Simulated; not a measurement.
# Cd6Tm2, r2SCAN: a self-consistent calculation at fixed positions

Program: an electronic-structure code (development build), plane waves with its own PAW datasets. The cell is strained, with displaced atoms. It was generated, and needn't be a real material.

## Input

Lengths are in Å, energies in eV and positions fractional. Keys for the starting density, mixing and convergence are left out.

```yaml
crystal:
  lattice:
    - [3.719278, 5.463134, 0.092068]
    - [3.58698, -5.374624, -0.24855]
    - [0.105636, -0.153835, -4.698817]
  atoms:
    - { symbol: Cd, position: [0.837192, 0.201704, 0.742242] }
    - { symbol: Cd, position: [0.175795, 0.816467, 0.340617] }
    - { symbol: Cd, position: [0.321878, 0.133775, 0.801926] }
    - { symbol: Cd, position: [0.727925, 0.890436, 0.207839] }
    - { symbol: Cd, position: [0.139065, 0.319541, 0.178499] }
    - { symbol: Cd, position: [0.900794, 0.732572, 0.767961] }
    - { symbol: Tm, position: [0.348354, 0.629191, 0.737541] }
    - { symbol: Tm, position: [0.634262, 0.389544, 0.24697] }
kpoints:
  mp_grid: { grid: [3, 3, 4], shift: [0.0, 0.5, 0.5] }
magnetization:
  spin_polarized: true
scf:
  occupations: { method: fermi_dirac, width: 0.1157 }
hamiltonian:
  pseudopotentials: { kind: paw }
  xc: r2scan
basis:
  ecutwfc: 500
```

## Result

- Free energy: -75455.7081 eV per cell, -9431.9635 eV per atom (its zero depends on the PAW datasets)
- Energy extrapolated to zero smearing: -75455.5435 eV per cell
- Valence electrons: 166
- k-points at the start of the run: 18
- Spin: collinear
- Total spin moment of the cell: about 3.1 μB

Electrons near each atom are the smooth valence density's integral over a sphere (radii in Å: Cd 1.40, Tm 1.40). The spheres may overlap, only waves up to 11 Å⁻¹ are summed, and the values aren't ionic charges. The spin moments are the program's own, from other spheres that don't overlap.

| Atom | Electrons | Spin moment, μB |
|---|---|---|
| Cd 1 | 18.81 | 0.00 |
| Cd 2 | 18.91 | 0.00 |
| Cd 3 | 18.85 | 0.00 |
| Cd 4 | 18.82 | 0.00 |
| Cd 5 | 18.90 | 0.00 |
| Cd 6 | 18.87 | 0.00 |
| Tm 7 | 20.86 | 1.52 |
| Tm 8 | 20.77 | 1.53 |

Long-wave Fourier components of the smooth valence density, as its integral over the cell times exp(-iG·r), in electrons:

| h k l | d, Å | Re | Im |
|---|---|---|---|
| 1 0 0 | 6.126 | 7.68 | -3.78 |
| 0 1 0 | 5.978 | -0.97 | 0.65 |
| 1 -1 0 | 5.409 | 5.94 | -1.37 |
| 0 0 1 | 4.688 | 7.95 | 3.84 |
| 0 1 1 | 3.827 | -4.47 | -10.4 |
| 1 0 1 | 3.725 | 10.4 | 6.48 |
| 1 0 -1 | 3.721 | -11.5 | 0.64 |
| 1 -1 -1 | 3.662 | 17.8 | 13.8 |
| 1 1 0 | 3.650 | 13.6 | 10.4 |
| 0 1 -1 | 3.565 | 5.23 | -16.3 |
| 1 -1 1 | 3.434 | 8.88 | 1.04 |
| 2 -1 0 | 3.268 | -1.68 | 9.53 |
| 1 -2 0 | 3.200 | -3.24 | -3.45 |
| 2 0 0 | 3.063 | -41.1 | 6.93 |

This state isn't known to be the ground state. An open f shell has many self-consistent states, and a run often ends in a higher one.
